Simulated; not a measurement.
# AlP, HSE06: a self-consistent calculation at fixed positions

Program: an electronic-structure code (development build), plane waves with its own PAW datasets. The cell is a known structure type with other elements put in, at an estimated volume. It was generated, and needn't be a real material.

## Input

Lengths are in Å, energies in eV and positions fractional. Keys for the starting density, mixing and convergence are left out.

```yaml
crystal:
  lattice:
    - [0.0, 2.583926, 2.583926]
    - [2.583926, 0.0, 2.583926]
    - [2.583926, 2.583926, 0.0]
  atoms:
    - { symbol: Al, position: [0.5, 0.5, 0.5] }
    - { symbol: P, position: [0.0, 0.0, 0.0] }
kpoints:
  mp_grid: { grid: [4, 4, 4], shift: [0, 0, 0] }
magnetization:
  spin_polarized: false
scf:
  occupations: { method: fermi_dirac }
hamiltonian:
  pseudopotentials: { kind: paw }
  xc: hse06
basis:
  ecutwfc: 420
```

## Result

The hybrid ran on the mesh above. Its free energy and density were then corrected to a 6×6×6 mesh, by adding the change that a PBE run showed between the two meshes.

- Free energy: -1294.6832 eV per cell, -647.3416 eV per atom (its zero depends on the PAW datasets)
- Valence electrons: 8
- k-points at the start of the run: 8
- Spin: not polarised

Electrons near each atom are the smooth valence density's integral over a sphere (radii in Å: Al 1.40, P 1.39). The spheres may overlap, only waves up to 11 Å⁻¹ are summed, and the values aren't ionic charges.

| Atom | Electrons |
|---|---|
| Al 1 | 2.01 |
| P 2 | 4.62 |

Long-wave Fourier components of the smooth valence density, as its integral over the cell times exp(-iG·r), in electrons:

| h k l | d, Å | Re | Im |
|---|---|---|---|
| 0 0 1 | 2.984 | 1.37 | 0.00 |
| 0 1 0 | 2.984 | 1.37 | 0.00 |
| 1 0 0 | 2.984 | 1.37 | 0.00 |
| 1 1 1 | 2.984 | 1.37 | 0.00 |
| 0 1 1 | 2.584 | 1.32 | 0.00 |
| 1 0 1 | 2.584 | 1.32 | 0.00 |
| 1 1 0 | 2.584 | 1.32 | 0.00 |
| 0 1 -1 | 1.827 | -0.10 | 0.00 |
| 1 0 -1 | 1.827 | -0.10 | 0.00 |
| 1 1 2 | 1.827 | -0.10 | 0.00 |
| 1 -1 0 | 1.827 | -0.10 | 0.00 |
| 1 2 1 | 1.827 | -0.10 | 0.00 |
| 2 1 1 | 1.827 | -0.10 | 0.00 |
| 0 1 2 | 1.558 | -0.06 | 0.00 |

This state isn't known to be the ground state.
